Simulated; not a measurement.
# Ga2SiMn3TbDy2, r2SCAN: a self-consistent calculation at fixed positions

Program: an electronic-structure code (development build), plane waves with its own PAW datasets. The cell is a crystal's, with a point defect. It was generated, and needn't be a real material.

## Input

Lengths are in Å, energies in eV and positions fractional. Keys for the starting density, mixing and convergence are left out.

```yaml
crystal:
  lattice:
    - [6.969073, -0.009461, -0.003764]
    - [-3.492729, 6.005951, -0.003083]
    - [-0.002298, -0.0035, 4.252599]
  atoms:
    - { symbol: Ga, position: [0.331677, 0.665471, 0.993897] }
    - { symbol: Ga, position: [0.670435, 0.33596, 0.987411] }
    - { symbol: Si, position: [0.997264, 0.999904, 0.490871] }
    - { symbol: Mn, position: [0.261274, 0.00618, 0.993387] }
    - { symbol: Mn, position: [0.724253, 0.73888, 0.011361] }
    - { symbol: Mn, position: [0.002723, 0.260142, 0.009842] }
    - { symbol: Tb, position: [0.571572, 0.011177, 0.489287] }
    - { symbol: Dy, position: [0.429486, 0.435286, 0.503087] }
    - { symbol: Dy, position: [0.997392, 0.561937, 0.494175] }
kpoints:
  mp_grid: { grid: [3, 3, 4], shift: [0.0, 0.0, 0.0] }
magnetization:
  spin_polarized: false
scf:
  occupations: { method: fermi_dirac, width: 0.0461 }
  lower_state_search: standard
hamiltonian:
  pseudopotentials: { kind: paw }
  xc: r2scan
basis:
  ecutwfc: 500
```

## Result

- Free energy: -51106.6536 eV per cell, -5678.5171 eV per atom (its zero depends on the PAW datasets)
- Energy extrapolated to zero smearing: -51106.5356 eV per cell
- Valence electrons: 134
- k-points at the start of the run: 19
- Spin: not polarised

Electrons near each atom are the smooth valence density's integral over a sphere (radii in Å: Ga 1.40, Si 1.40, Mn 1.40, Tb 1.40, Dy 1.40). The spheres may overlap, only waves up to 11 Å⁻¹ are summed, and the values aren't ionic charges.

| Atom | Electrons |
|---|---|
| Ga 1 | 12.33 |
| Ga 2 | 12.32 |
| Si 3 | 3.10 |
| Mn 4 | 14.25 |
| Mn 5 | 14.28 |
| Mn 6 | 14.29 |
| Tb 7 | 16.83 |
| Dy 8 | 17.86 |
| Dy 9 | 17.85 |

Long-wave Fourier components of the smooth valence density, as its integral over the cell times exp(-iG·r), in electrons:

| h k l | d, Å | Re | Im |
|---|---|---|---|
| 1 -1 0 | 6.034 | -10.3 | 1.15 |
| 1 0 0 | 6.020 | -11.1 | -0.30 |
| 0 1 0 | 6.001 | -13.0 | -1.92 |
| 0 0 1 | 4.253 | 11.2 | -1.26 |
| 2 -1 0 | 3.485 | -9.62 | 1.76 |
| 1 -1 -1 | 3.476 | 7.86 | 1.19 |
| 1 0 -1 | 3.476 | 6.29 | 1.08 |
| 1 -1 1 | 3.476 | 11.3 | 1.33 |
| 1 -2 0 | 3.474 | -5.22 | -5.03 |
| 0 1 -1 | 3.473 | 10.2 | 1.49 |
| 1 0 1 | 3.470 | 9.11 | -1.41 |
| 0 1 1 | 3.467 | 11.6 | -0.01 |
| 1 1 0 | 3.466 | -6.91 | -3.51 |
| 2 -2 0 | 3.017 | 11.3 | 3.81 |

This state isn't known to be the ground state.
